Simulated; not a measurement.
# O4Au2Al2Rb4, PBE: a self-consistent calculation at fixed positions

Program: an electronic-structure code (development build), plane waves with its own PAW datasets. The cell is a known structure type with other elements put in, then strained and with its atoms displaced. It was generated, and needn't be a real material.

## Input

Lengths are in Å, energies in eV and positions fractional. Keys for the starting density, mixing and convergence are left out.

```yaml
crystal:
  lattice:
    - [10.449406, -0.349508, -0.041684]
    - [-0.196811, 5.934465, -0.033006]
    - [-0.017158, -0.024126, 4.283863]
  atoms:
    - { symbol: O, position: [0.654666, 0.271947, 0.505441] }
    - { symbol: O, position: [0.342708, 0.718898, 0.505709] }
    - { symbol: O, position: [0.155344, 0.223629, 0.996258] }
    - { symbol: O, position: [0.844272, 0.773656, 0.997145] }
    - { symbol: Au, position: [0.503369, 0.499187, 0.492192] }
    - { symbol: Au, position: [0.996167, 0.991455, 0.998627] }
    - { symbol: Al, position: [0.49925, 0.001212, 0.999267] }
    - { symbol: Al, position: [0.998732, 0.497122, 0.496111] }
    - { symbol: Rb, position: [0.726317, 0.428602, 0.99492] }
    - { symbol: Rb, position: [0.267572, 0.577885, 0.004618] }
    - { symbol: Rb, position: [0.229208, 0.080132, 0.505719] }
    - { symbol: Rb, position: [0.770294, 0.924334, 0.510986] }
kpoints:
  mp_grid: { grid: [2, 3, 4], shift: [0.5, 0.0, 0.0] }
magnetization:
  spin_polarized: false
scf:
  occupations: { method: fermi_dirac, width: 0.0709 }
  lower_state_search: "off"
hamiltonian:
  pseudopotentials: { kind: paw }
  xc: pbe
basis:
  ecutwfc: 420
```

## Result

- Free energy: -42705.3853 eV per cell, -3558.7821 eV per atom (its zero depends on the PAW datasets)
- Energy extrapolated to zero smearing: -42705.3834 eV per cell
- Valence electrons: 104
- k-points at the start of the run: 12
- Spin: not polarised

Electrons near each atom are the smooth valence density's integral over a sphere (radii in Å: O 0.95, Au 1.40, Al 1.40, Rb 1.40). The spheres may overlap, only waves up to 11 Å⁻¹ are summed, and the values aren't ionic charges.

| Atom | Electrons |
|---|---|
| O 1 | 5.55 |
| O 2 | 5.53 |
| O 3 | 5.59 |
| O 4 | 5.64 |
| Au 5 | 17.77 |
| Au 6 | 17.98 |
| Al 7 | 1.50 |
| Al 8 | 1.48 |
| Rb 9 | 7.68 |
| Rb 10 | 7.68 |
| Rb 11 | 7.62 |
| Rb 12 | 7.63 |

Long-wave Fourier components of the smooth valence density, as its integral over the cell times exp(-iG·r), in electrons:

| h k l | d, Å | Re | Im |
|---|---|---|---|
| 1 0 0 | 10.432 | 0.00 | 0.73 |
| 0 1 0 | 5.924 | -0.27 | 0.80 |
| 1 -1 0 | 5.306 | 34.3 | -0.85 |
| 2 0 0 | 5.216 | 0.60 | -0.50 |
| 1 1 0 | 5.010 | 33.3 | 1.26 |
| 0 0 1 | 4.284 | 0.06 | 0.59 |
| 2 -1 0 | 4.051 | 22.3 | 0.96 |
| 1 0 -1 | 3.974 | 35.7 | -0.73 |
| 1 0 1 | 3.951 | 34.7 | 0.83 |
| 2 1 0 | 3.792 | -21.4 | 1.65 |
| 0 1 -1 | 3.490 | 13.0 | -0.06 |
| 3 0 0 | 3.477 | 0.01 | 2.20 |
| 0 1 1 | 3.452 | 13.0 | 2.31 |
| 1 -1 1 | 3.343 | 7.13 | -0.75 |

This state isn't known to be the ground state.
